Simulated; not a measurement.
# Se6Sn2Cu4, a composed functional +U: a self-consistent calculation at fixed positions

Program: an electronic-structure code (development build), plane waves with its own PAW datasets. The cell is a slab in vacuum. It was generated, and needn't be a real material.

## Input

Lengths are in Å, energies in eV and positions fractional. Keys for the starting density, mixing and convergence are left out.

```yaml
crystal:
  lattice:
    - [6.752917, 0.0, 0.0]
    - [0.636317, 6.890203, 0.0]
    - [0.0, 0.0, 22.08556621]
  atoms:
    - { symbol: Se, position: [0.075371, 0.738263, 0.4728417] }
    - { symbol: Se, position: [0.699344, 0.902575, 0.60801225] }
    - { symbol: Sn, position: [0.973486, 0.378878, 0.48203399] }
    - { symbol: Sn, position: [0.524141, 0.081087, 0.53871354] }
    - { symbol: Se, position: [0.99452, 0.201639, 0.38486675] }
    - { symbol: Se, position: [0.566481, 0.924165, 0.42751374] }
    - { symbol: Cu, position: [0.910541, 0.897817, 0.39651579] }
    - { symbol: Cu, position: [0.60941, 0.604712, 0.61513325] }
    - { symbol: Cu, position: [0.442682, 0.644831, 0.44750831] }
    - { symbol: Cu, position: [0.04976, 0.857731, 0.58007562] }
    - { symbol: Se, position: [0.128798, 0.163963, 0.55900686] }
    - { symbol: Se, position: [0.63504, 0.453192, 0.51502034] }
kpoints:
  mp_grid: { grid: [3, 3, 1], shift: [0.5, 0.5, 0.0] }
magnetization:
  spin_polarized: false
scf:
  occupations: { method: cold, width: 0.0627 }
  lower_state_search: "off"
hamiltonian:
  pseudopotentials: { kind: paw }
  xc:
    exchange: { pbe: { weight: 1.0, kappa: 0.924, mu: 0.2168 } }
    correlation: pbe
  hubbard:
    projectors: all-electron-ortho-atomic
    sites: [{ species: Cu, l: d, u_eff: 1.06 }]
efield:
  axis: 3
  dipole_correction: true
  amplitude: 0.264
basis:
  ecutwfc: 420
```

## Result

- Free energy: -71361.7429 eV per cell, -5946.8119 eV per atom (its zero depends on the PAW datasets)
- Energy extrapolated to zero smearing: -71361.7429 eV per cell
- Valence electrons: 200
- k-points at the start of the run: 5
- Spin: not polarised

Electrons near each atom are the smooth valence density's integral over a sphere (radii in Å: Se 1.40, Sn 1.40, Cu 1.40). The spheres may overlap, only waves up to 11 Å⁻¹ are summed, and the values aren't ionic charges.

| Atom | Electrons |
|---|---|
| Se 1 | 15.10 |
| Se 2 | 15.40 |
| Sn 3 | 12.44 |
| Sn 4 | 12.37 |
| Se 5 | 15.09 |
| Se 6 | 15.09 |
| Cu 7 | 18.67 |
| Cu 8 | 18.38 |
| Cu 9 | 18.59 |
| Cu 10 | 18.46 |
| Se 11 | 15.17 |
| Se 12 | 15.20 |

Eigenvalues of the Hubbard occupation matrices (for one spin):

- Cu 7 3d: 0.96 0.97 0.99 0.99 0.99
- Cu 8 3d: 0.97 0.99 0.99 0.99 1.00
- Cu 9 3d: 0.96 0.98 0.99 0.99 0.99
- Cu 10 3d: 0.98 0.98 0.99 0.99 0.99

Long-wave Fourier components of the smooth valence density, as its integral over the cell times exp(-iG·r), in electrons:

| h k l | d, Å | Re | Im |
|---|---|---|---|
| 0 0 1 | 22.086 | -175 | 2.67 |
| 0 0 2 | 11.043 | 112 | -3.55 |
| 0 0 3 | 7.362 | -36.9 | 1.73 |
| 0 1 0 | 6.890 | 24.4 | 34.1 |
| 1 0 0 | 6.724 | 11.8 | 27.0 |
| 0 1 1 | 6.577 | -24.8 | -33.5 |
| 0 1 -1 | 6.577 | -11.6 | -23.6 |
| 1 0 1 | 6.433 | -14.5 | -34.8 |
| 1 0 -1 | 6.433 | -3.56 | -5.04 |
| 0 1 2 | 5.846 | 7.41 | 18.8 |
| 0 1 -2 | 5.846 | -3.40 | 9.20 |
| 1 0 2 | 5.743 | 9.12 | 21.8 |
| 1 0 -2 | 5.743 | -4.99 | -16.2 |
| 0 0 4 | 5.521 | -22.8 | 2.28 |

This state isn't known to be the ground state.
